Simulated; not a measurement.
# Nd2Bi4O8Cl2, a composed functional: a self-consistent calculation at fixed positions

Program: an electronic-structure code (development build), plane waves with its own PAW datasets. The cell is a slab in vacuum. It was generated, and needn't be a real material.

## Input

Lengths are in Å, energies in eV and positions fractional. Keys for the starting density, mixing and convergence are left out.

```yaml
crystal:
  lattice:
    - [5.469347, 0.0, 0.0]
    - [-2.480514, 9.059017, 0.0]
    - [0.0, 0.0, 17.527567]
  atoms:
    - { symbol: Nd, position: [0.947721, 0.012666, 0.022742] }
    - { symbol: Nd, position: [0.487756, 0.108029, 0.161877] }
    - { symbol: Bi, position: [0.30503, 0.74604, 0.063966] }
    - { symbol: Bi, position: [0.876222, 0.856816, 0.208926] }
    - { symbol: Bi, position: [0.090339, 0.357628, 0.121604] }
    - { symbol: Bi, position: [0.66447, 0.450456, 0.273001] }
    - { symbol: O, position: [0.618018, 0.914678, 0.124528] }
    - { symbol: O, position: [0.185796, 0.004216, 0.269102] }
    - { symbol: O, position: [0.150707, 0.914066, 0.11069] }
    - { symbol: O, position: [0.692746, 0.006058, 0.268274] }
    - { symbol: O, position: [0.778097, 0.209148, 0.077397] }
    - { symbol: O, position: [0.337664, 0.295052, 0.217388] }
    - { symbol: O, position: [0.271115, 0.196347, 0.071268] }
    - { symbol: O, position: [0.831289, 0.303459, 0.21588] }
    - { symbol: Cl, position: [0.721786, 0.561413, 0.089967] }
    - { symbol: Cl, position: [0.271447, 0.665807, 0.241669] }
kpoints:
  mp_grid: { grid: [4, 2, 1], shift: [0.5, 0.5, 0.0] }
magnetization:
  spin_polarized: false
scf:
  occupations: { method: fermi_dirac }
  lower_state_search: "off"
hamiltonian:
  pseudopotentials: { kind: paw }
  xc: { exchange: { pbe: 0.41, slater: 0.59 }, correlation: pbe }
basis:
  ecutwfc: 420
```

## Result

- Free energy: -69518.8585 eV per cell, -4344.9287 eV per atom (its zero depends on the PAW datasets)
- Energy extrapolated to zero smearing: -69518.2547 eV per cell
- Valence electrons: 150
- k-points at the start of the run: 4
- Spin: not polarised

Electrons near each atom are the smooth valence density's integral over a sphere (radii in Å: Nd 1.40, Bi 1.40, O 0.95, Cl 1.28). The spheres may overlap, only waves up to 11 Å⁻¹ are summed, and the values aren't ionic charges.

| Atom | Electrons |
|---|---|
| Nd 1 | 11.60 |
| Nd 2 | 11.68 |
| Bi 3 | 12.73 |
| Bi 4 | 12.85 |
| Bi 5 | 12.89 |
| Bi 6 | 12.66 |
| O 7 | 5.64 |
| O 8 | 5.39 |
| O 9 | 5.69 |
| O 10 | 5.39 |
| O 11 | 5.66 |
| O 12 | 5.53 |
| O 13 | 5.61 |
| O 14 | 5.61 |
| Cl 15 | 6.10 |
| Cl 16 | 6.09 |

Long-wave Fourier components of the smooth valence density, as its integral over the cell times exp(-iG·r), in electrons:

| h k l | d, Å | Re | Im |
|---|---|---|---|
| 0 0 1 | 17.528 | 72.9 | -106 |
| 0 1 0 | 9.059 | 21.3 | -8.01 |
| 0 0 2 | 8.764 | -26.3 | -70.7 |
| 0 1 1 | 8.048 | 9.43 | -12.1 |
| 0 1 -1 | 8.048 | 25.5 | 7.16 |
| 0 1 2 | 6.299 | 0.28 | -7.14 |
| 0 1 -2 | 6.299 | 12.6 | 18.8 |
| 0 0 3 | 5.843 | -17.0 | -6.89 |
| 1 0 0 | 5.275 | 5.11 | 2.60 |
| 1 -1 0 | 5.194 | 1.14 | -2.05 |
| 1 0 1 | 5.051 | 15.3 | -5.52 |
| 1 0 -1 | 5.051 | 2.90 | -9.19 |
| 1 -1 1 | 4.980 | -8.85 | 9.01 |
| 1 -1 -1 | 4.980 | 5.74 | 8.51 |

This state isn't known to be the ground state.
